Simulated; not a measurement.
# GaGe, r2SCAN: a self-consistent calculation at fixed positions

Program: an electronic-structure code (development build), plane waves with its own PAW datasets. The cell is a known structure type with other elements put in, at an estimated volume. It was generated, and needn't be a real material.

## Input

Lengths are in Å, energies in eV and positions fractional. Keys for the starting density, mixing and convergence are left out.

```yaml
crystal:
  lattice:
    - [0.0, 2.796507, 2.796507]
    - [2.796507, 0.0, 2.796507]
    - [2.796507, 2.796507, 0.0]
  atoms:
    - { symbol: Ga, position: [0.0, 0.0, 0.0] }
    - { symbol: Ge, position: [0.25, 0.25, 0.25] }
kpoints:
  mp_grid: { grid: [6, 6, 6], shift: [0.0, 0.0, 0.0] }
magnetization:
  spin_polarized: false
scf:
  occupations: { method: gaussian, width: 0.0378 }
  lower_state_search: "off"
hamiltonian:
  pseudopotentials: { kind: paw }
  xc: r2scan
basis:
  ecutwfc: 500
```

## Result

- Free energy: -8092.8001 eV per cell, -4046.4001 eV per atom (its zero depends on the PAW datasets)
- Energy extrapolated to zero smearing: -8092.7989 eV per cell
- Valence electrons: 27
- k-points at the start of the run: 16
- Spin: not polarised

Electrons near each atom are the smooth valence density's integral over a sphere (radii in Å: Ga 1.40, Ge 1.40). The spheres may overlap, only waves up to 11 Å⁻¹ are summed, and the values aren't ionic charges.

| Atom | Electrons |
|---|---|
| Ga 1 | 12.15 |
| Ge 2 | 12.97 |

Long-wave Fourier components of the smooth valence density, as its integral over the cell times exp(-iG·r), in electrons:

| h k l | d, Å | Re | Im |
|---|---|---|---|
| 0 0 1 | 3.229 | 9.43 | -10.1 |
| 0 1 0 | 3.229 | 9.43 | -10.1 |
| 1 0 0 | 3.229 | 9.43 | -10.1 |
| 1 1 1 | 3.229 | 9.43 | 10.1 |
| 0 1 1 | 2.796 | -0.55 | 0.00 |
| 1 0 1 | 2.796 | -0.55 | 0.00 |
| 1 1 0 | 2.796 | -0.55 | 0.00 |
| 0 1 -1 | 1.977 | 14.1 | 0.00 |
| 1 0 -1 | 1.977 | 14.1 | 0.00 |
| 1 1 2 | 1.977 | 14.1 | 0.00 |
| 1 -1 0 | 1.977 | 14.1 | 0.00 |
| 1 2 1 | 1.977 | 14.1 | 0.00 |
| 2 1 1 | 1.977 | 14.1 | 0.00 |
| 0 1 2 | 1.686 | 5.96 | 6.25 |

This state isn't known to be the ground state.
